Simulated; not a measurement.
# Ce5As5, PBE: a self-consistent calculation at fixed positions

Program: an electronic-structure code (development build), plane waves with its own PAW datasets. The cell is a slab in vacuum. It was generated, and needn't be a real material.

## Input

Lengths are in Å, energies in eV and positions fractional. Keys for the starting density, mixing and convergence are left out.

```yaml
crystal:
  lattice:
    - [4.190802, 0.0, 0.0]
    - [2.195774, 3.678693, 0.0]
    - [0.0, 0.0, 27.773986]
  atoms:
    - { symbol: Ce, position: [0.090883, 0.061518, 0.031077] }
    - { symbol: Ce, position: [0.459922, 0.407096, 0.152659] }
    - { symbol: Ce, position: [0.803684, 0.741904, 0.279518] }
    - { symbol: Ce, position: [0.163357, 0.083307, 0.40176] }
    - { symbol: Ce, position: [0.505267, 0.439046, 0.530935] }
    - { symbol: As, position: [0.778676, 0.734339, 0.096943] }
    - { symbol: As, position: [0.080921, 0.129054, 0.217783] }
    - { symbol: As, position: [0.486332, 0.392128, 0.345349] }
    - { symbol: As, position: [0.829502, 0.756035, 0.462923] }
    - { symbol: As, position: [0.192523, 0.092862, 0.586687] }
kpoints:
  mp_grid: { grid: [5, 5, 1], shift: [0.0, 0.0, 0.0] }
magnetization:
  spin_polarized: false
scf:
  occupations: { method: fermi_dirac }
  lower_state_search: "off"
hamiltonian:
  pseudopotentials: { kind: paw }
  xc: pbe
basis:
  ecutwfc: 420
```

## Result

- Free energy: -57169.1936 eV per cell, -5716.9194 eV per atom (its zero depends on the PAW datasets)
- Energy extrapolated to zero smearing: -57168.6830 eV per cell
- Valence electrons: 135
- k-points at the start of the run: 13
- Spin: not polarised

Electrons near each atom are the smooth valence density's integral over a sphere (radii in Å: Ce 1.40, As 1.40). The spheres may overlap, only waves up to 11 Å⁻¹ are summed, and the values aren't ionic charges.

| Atom | Electrons |
|---|---|
| Ce 1 | 9.27 |
| Ce 2 | 9.34 |
| Ce 3 | 9.30 |
| Ce 4 | 9.34 |
| Ce 5 | 9.31 |
| As 6 | 14.24 |
| As 7 | 14.21 |
| As 8 | 14.25 |
| As 9 | 14.17 |
| As 10 | 13.96 |

Long-wave Fourier components of the smooth valence density, as its integral over the cell times exp(-iG·r), in electrons:

| h k l | d, Å | Re | Im |
|---|---|---|---|
| 0 0 1 | 27.774 | -25.5 | -59.4 |
| 0 0 2 | 13.887 | 16.4 | -16.9 |
| 0 0 3 | 9.258 | -9.65 | -4.32 |
| 0 0 4 | 6.944 | -4.99 | -16.6 |
| 0 0 5 | 5.555 | 5.30 | 0.85 |
| 0 0 6 | 4.629 | -11.6 | -4.86 |
| 0 0 7 | 3.968 | -2.23 | -7.41 |
| 1 1 0 | 3.684 | -5.08 | -10.1 |
| 0 1 0 | 3.679 | 7.55 | -3.79 |
| 1 1 1 | 3.652 | 3.16 | -1.12 |
| 1 1 -1 | 3.652 | -4.33 | -2.30 |
| 0 1 1 | 3.647 | 0.64 | 9.64 |
| 0 1 -1 | 3.647 | 1.17 | 1.07 |
| 1 0 0 | 3.599 | 8.32 | 0.13 |

This state isn't known to be the ground state.
